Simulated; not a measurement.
# CaF6Ti, r2SCAN +U: a self-consistent calculation at fixed positions

Program: an electronic-structure code (development build), plane waves with its own PAW datasets. The cell is strained, with displaced atoms. It was generated, and needn't be a real material.

## Input

Lengths are in Å, energies in eV and positions fractional. Keys for the starting density, mixing and convergence are left out.

```yaml
crystal:
  lattice:
    - [2.94777, 1.700306, 4.813635]
    - [-2.950974, 1.703304, 4.814536]
    - [-2.946775, -5.109097, 0.002279]
  atoms:
    - { symbol: Ca, position: [0.00778, 0.493348, 0.505488] }
    - { symbol: F, position: [0.465995, 0.723214, 0.231124] }
    - { symbol: F, position: [0.950017, 0.231558, 0.715054] }
    - { symbol: F, position: [0.958527, 0.231245, 0.235358] }
    - { symbol: F, position: [0.534202, 0.279314, 0.766112] }
    - { symbol: F, position: [0.041628, 0.767344, 0.767829] }
    - { symbol: F, position: [0.035766, 0.77061, 0.274987] }
    - { symbol: Ti, position: [0.010209, 0.995935, 0.006127] }
kpoints:
  mp_grid: { grid: [4, 4, 4], shift: [0.0, 0.5, 0.5] }
magnetization:
  spin_polarized: false
scf:
  occupations: { method: fermi_dirac }
hamiltonian:
  pseudopotentials: { kind: paw }
  xc: r2scan
  hubbard:
    projectors: all-electron-ortho-atomic
    sites: [{ species: Ti, l: d, u_eff: 6.9 }]
basis:
  ecutwfc: 500
```

## Result

- Free energy: -9192.2589 eV per cell, -1149.0324 eV per atom (its zero depends on the PAW datasets)
- Energy extrapolated to zero smearing: -9192.2589 eV per cell
- Valence electrons: 64
- k-points at the start of the run: 32
- Spin: not polarised

Electrons near each atom are the smooth valence density's integral over a sphere (radii in Å: Ca 1.40, F 0.96, Ti 1.40). The spheres may overlap, only waves up to 11 Å⁻¹ are summed, and the values aren't ionic charges.

| Atom | Electrons |
|---|---|
| Ca 1 | 8.55 |
| F 2 | 6.76 |
| F 3 | 6.75 |
| F 4 | 6.75 |
| F 5 | 6.75 |
| F 6 | 6.75 |
| F 7 | 6.75 |
| Ti 8 | 11.20 |

Eigenvalues of the Hubbard occupation matrices (for one spin):

- Ti 8 3d: 0.10 0.11 0.11 0.25 0.25

Long-wave Fourier components of the smooth valence density, as its integral over the cell times exp(-iG·r), in electrons:

| h k l | d, Å | Re | Im |
|---|---|---|---|
| 0 0 1 | 4.819 | 1.79 | -0.13 |
| 0 1 0 | 4.818 | 2.27 | -0.09 |
| 1 1 0 | 4.815 | 16.3 | -0.10 |
| 1 0 -1 | 4.814 | 1.83 | -0.11 |
| 1 0 0 | 4.172 | 27.2 | -0.32 |
| 0 1 1 | 4.171 | 27.0 | 0.32 |
| 1 1 -1 | 4.170 | 27.1 | 0.07 |
| 0 1 -1 | 2.952 | 1.32 | 1.63 |
| 1 1 1 | 2.950 | 2.14 | -0.06 |
| 1 -1 -1 | 2.949 | 1.31 | -0.49 |
| 1 2 0 | 2.949 | 2.40 | -0.43 |
| 1 0 -2 | 2.949 | 1.37 | -0.01 |
| 2 1 -1 | 2.947 | 2.40 | -0.76 |
| 1 0 1 | 2.517 | -2.85 | -0.61 |

This state isn't known to be the ground state.
